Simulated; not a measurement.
# O2F4Sn4, PBE: a self-consistent calculation at fixed positions

Program: an electronic-structure code (development build), plane waves with its own PAW datasets. The cell is strained, with displaced atoms. It was generated, and needn't be a real material.

## Input

Lengths are in Å, energies in eV and positions fractional. Keys for the starting density, mixing and convergence are left out.

```yaml
crystal:
  lattice:
    - [4.709878, 3.852263, -0.158786]
    - [4.77395, -3.926014, -0.035866]
    - [0.816719, 0.070963, -4.919407]
  atoms:
    - { symbol: O, position: [0.393926, 0.391531, 0.710614] }
    - { symbol: O, position: [0.601325, 0.590365, 0.318224] }
    - { symbol: F, position: [0.842687, 0.509723, 0.801608] }
    - { symbol: F, position: [0.476763, 0.163551, 0.190139] }
    - { symbol: F, position: [0.15695, 0.516522, 0.196892] }
    - { symbol: F, position: [0.509746, 0.841005, 0.794269] }
    - { symbol: Sn, position: [0.293398, 0.694036, 0.529686] }
    - { symbol: Sn, position: [0.694941, 0.29437, 0.500108] }
    - { symbol: Sn, position: [0.209164, 0.218879, 0.967018] }
    - { symbol: Sn, position: [0.762871, 0.805248, 0.032816] }
kpoints:
  mp_grid: { grid: [3, 3, 4], shift: [0.5, 0.0, 0.0] }
magnetization:
  spin_polarized: false
scf:
  occupations: { method: fermi_dirac }
  lower_state_search: "off"
hamiltonian:
  pseudopotentials: { kind: paw }
  xc: pbe
basis:
  ecutwfc: 420
```

## Result

- Free energy: -28466.6374 eV per cell, -2846.6637 eV per atom (its zero depends on the PAW datasets)
- Energy extrapolated to zero smearing: -28466.6374 eV per cell
- Valence electrons: 96
- k-points at the start of the run: 19
- Spin: not polarised

Electrons near each atom are the smooth valence density's integral over a sphere (radii in Å: O 0.95, F 0.96, Sn 1.40). The spheres may overlap, only waves up to 11 Å⁻¹ are summed, and the values aren't ionic charges.

| Atom | Electrons |
|---|---|
| O 1 | 5.89 |
| O 2 | 5.82 |
| F 3 | 6.68 |
| F 4 | 6.71 |
| F 5 | 6.68 |
| F 6 | 6.72 |
| Sn 7 | 12.36 |
| Sn 8 | 12.44 |
| Sn 9 | 12.39 |
| Sn 10 | 12.22 |

Long-wave Fourier components of the smooth valence density, as its integral over the cell times exp(-iG·r), in electrons:

| h k l | d, Å | Re | Im |
|---|---|---|---|
| 0 1 0 | 6.034 | -16.2 | -0.27 |
| 1 0 0 | 5.909 | -17.8 | -0.57 |
| 0 0 1 | 4.900 | 4.41 | 2.56 |
| 1 1 0 | 4.661 | -9.21 | 1.89 |
| 1 0 1 | 4.064 | 11.0 | -0.96 |
| 0 1 1 | 3.993 | 10.3 | -1.21 |
| 1 -1 0 | 3.887 | 1.38 | 1.83 |
| 1 1 1 | 3.739 | -29.8 | 0.32 |
| 0 1 -1 | 3.639 | 13.2 | -0.01 |
| 1 0 -1 | 3.535 | 8.99 | 0.08 |
| 1 1 -1 | 3.103 | -46.5 | -0.61 |
| 1 -1 1 | 3.094 | 21.4 | 1.37 |
| 0 2 0 | 3.017 | -17.9 | -0.27 |
| 1 -1 -1 | 2.999 | 23.8 | 2.96 |

This state isn't known to be the ground state.
